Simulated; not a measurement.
# Yb2Ir4, PBE +U: a self-consistent calculation at fixed positions

Program: an electronic-structure code (development build), plane waves with its own PAW datasets. The cell is strained, with displaced atoms. It was generated, and needn't be a real material.

## Input

Lengths are in Å, energies in eV and positions fractional. Keys for the starting density, mixing and convergence are left out.

```yaml
crystal:
  lattice:
    - [-0.064644, 3.729255, 3.841881]
    - [3.497214, -0.027745, 3.804982]
    - [3.343333, 3.538474, 0.126137]
  atoms:
    - { symbol: Yb, position: [0.966218, 0.995878, 0.949018] }
    - { symbol: Yb, position: [0.289543, 0.303969, 0.193624] }
    - { symbol: Ir, position: [0.624198, 0.638326, 0.611289] }
    - { symbol: Ir, position: [0.154699, 0.615948, 0.625443] }
    - { symbol: Ir, position: [0.567027, 0.613066, 0.156256] }
    - { symbol: Ir, position: [0.61461, 0.119366, 0.607476] }
kpoints:
  mp_grid: { grid: [4, 4, 5], shift: [0.5, 0.5, 0.5] }
magnetization:
  spin_polarized: true
scf:
  occupations: { method: fermi_dirac, width: 0.0616 }
hamiltonian:
  pseudopotentials: { kind: paw }
  xc: pbe
  hubbard:
    projectors: all-electron-ortho-atomic
    sites: [{ species: Yb, l: f, u_eff: 5.75 }]
basis:
  ecutwfc: 420
```

## Result

- Free energy: -75328.8523 eV per cell, -12554.8087 eV per atom (its zero depends on the PAW datasets)
- Energy extrapolated to zero smearing: -75328.8224 eV per cell
- Valence electrons: 116
- k-points at the start of the run: 40
- Spin: collinear, with every site's spin moment under 0.01 μB

Electrons near each atom are the smooth valence density's integral over a sphere (radii in Å: Yb 1.40, Ir 1.40). The spheres may overlap, only waves up to 11 Å⁻¹ are summed, and the values aren't ionic charges.

| Atom | Electrons |
|---|---|
| Yb 1 | 22.56 |
| Yb 2 | 22.67 |
| Ir 3 | 16.56 |
| Ir 4 | 16.71 |
| Ir 5 | 16.83 |
| Ir 6 | 16.53 |

Long-wave Fourier components of the smooth valence density, as its integral over the cell times exp(-iG·r), in electrons:

| h k l | d, Å | Re | Im |
|---|---|---|---|
| 1 0 0 | 4.282 | -9.06 | -2.65 |
| 0 1 0 | 4.235 | -5.19 | 0.03 |
| 1 1 1 | 4.173 | 6.24 | 8.89 |
| 0 0 1 | 3.990 | 3.68 | 2.39 |
| 1 1 0 | 3.757 | 7.11 | 15.8 |
| 1 0 1 | 3.640 | 0.94 | 7.18 |
| 0 1 1 | 3.447 | -0.71 | 5.58 |
| 2 1 1 | 2.675 | 23.0 | 13.7 |
| 1 -1 0 | 2.584 | 29.4 | 9.12 |
| 1 2 1 | 2.574 | 24.6 | 0.71 |
| 0 1 -1 | 2.557 | 25.8 | -16.4 |
| 1 0 -1 | 2.506 | 27.8 | -13.7 |
| 1 1 2 | 2.428 | 22.7 | 13.1 |
| 2 2 1 | 2.272 | 6.98 | -13.5 |

This state isn't known to be the ground state.
